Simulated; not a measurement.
# Br4, a composed functional: a self-consistent calculation at fixed positions

Program: an electronic-structure code (development build), plane waves with its own PAW datasets. The cell matches entry 9013118 of the Crystallography Open Database, at 0.981 times its volume per atom.

## Input

Lengths are in Å, energies in eV and positions fractional. Keys for the starting density, mixing and convergence are left out.

```yaml
crystal:
  lattice:
    - [3.3074635, 2.26276075, 0.0]
    - [3.3074635, -2.26276075, 0.0]
    - [0.0, 0.0, -8.65216193]
  atoms:
    - { symbol: Br, position: [0.1361, 0.8639, 0.8895] }
    - { symbol: Br, position: [0.3639, 0.6361, 0.3895] }
    - { symbol: Br, position: [0.8639, 0.1361, 0.1105] }
    - { symbol: Br, position: [0.6361, 0.3639, 0.6105] }
kpoints:
  mp_grid: { grid: [5, 5, 2], shift: [0.0, 0.0, 0.0] }
magnetization:
  spin_polarized: false
scf:
  occupations: { method: fermi_dirac }
  lower_state_search: "off"
hamiltonian:
  pseudopotentials: { kind: paw }
  xc: { exchange: { slater: 0.84, rpbe: 0.16 }, correlation: pbe }
basis:
  ecutwfc: 420
```

## Result

- Free energy: -10702.9178 eV per cell, -2675.7295 eV per atom (its zero depends on the PAW datasets)
- Energy extrapolated to zero smearing: -10702.9178 eV per cell
- Valence electrons: 28
- k-points at the start of the run: 18
- Spin: not polarised

Electrons near each atom are the smooth valence density's integral over a sphere (radii in Å: Br 1.40). The spheres may overlap, only waves up to 11 Å⁻¹ are summed, and the values aren't ionic charges.

| Atom | Electrons |
|---|---|
| Br 1 | 5.99 |
| Br 2 | 5.99 |
| Br 3 | 5.99 |
| Br 4 | 5.99 |

Long-wave Fourier components of the smooth valence density, as its integral over the cell times exp(-iG·r), in electrons:

| h k l | d, Å | Re | Im |
|---|---|---|---|
| 0 0 2 | 4.326 | 3.30 | 0.00 |
| 0 1 1 | 3.429 | 6.82 | 0.00 |
| 0 1 -1 | 3.429 | 6.82 | 0.00 |
| 1 0 1 | 3.429 | 6.82 | 0.00 |
| 1 0 -1 | 3.429 | 6.82 | 0.00 |
| 1 1 0 | 3.308 | 12.6 | 0.00 |
| 0 1 2 | 2.827 | -7.33 | 0.00 |
| 0 1 -2 | 2.827 | 7.33 | 0.00 |
| 1 0 2 | 2.827 | 7.33 | 0.00 |
| 1 0 -2 | 2.827 | -7.33 | 0.00 |
| 1 1 2 | 2.627 | 1.59 | 0.00 |
| 1 1 -2 | 2.627 | 1.59 | 0.00 |
| 0 1 3 | 2.283 | -2.11 | 0.00 |
| 0 1 -3 | 2.283 | -2.11 | 0.00 |

This state isn't known to be the ground state.
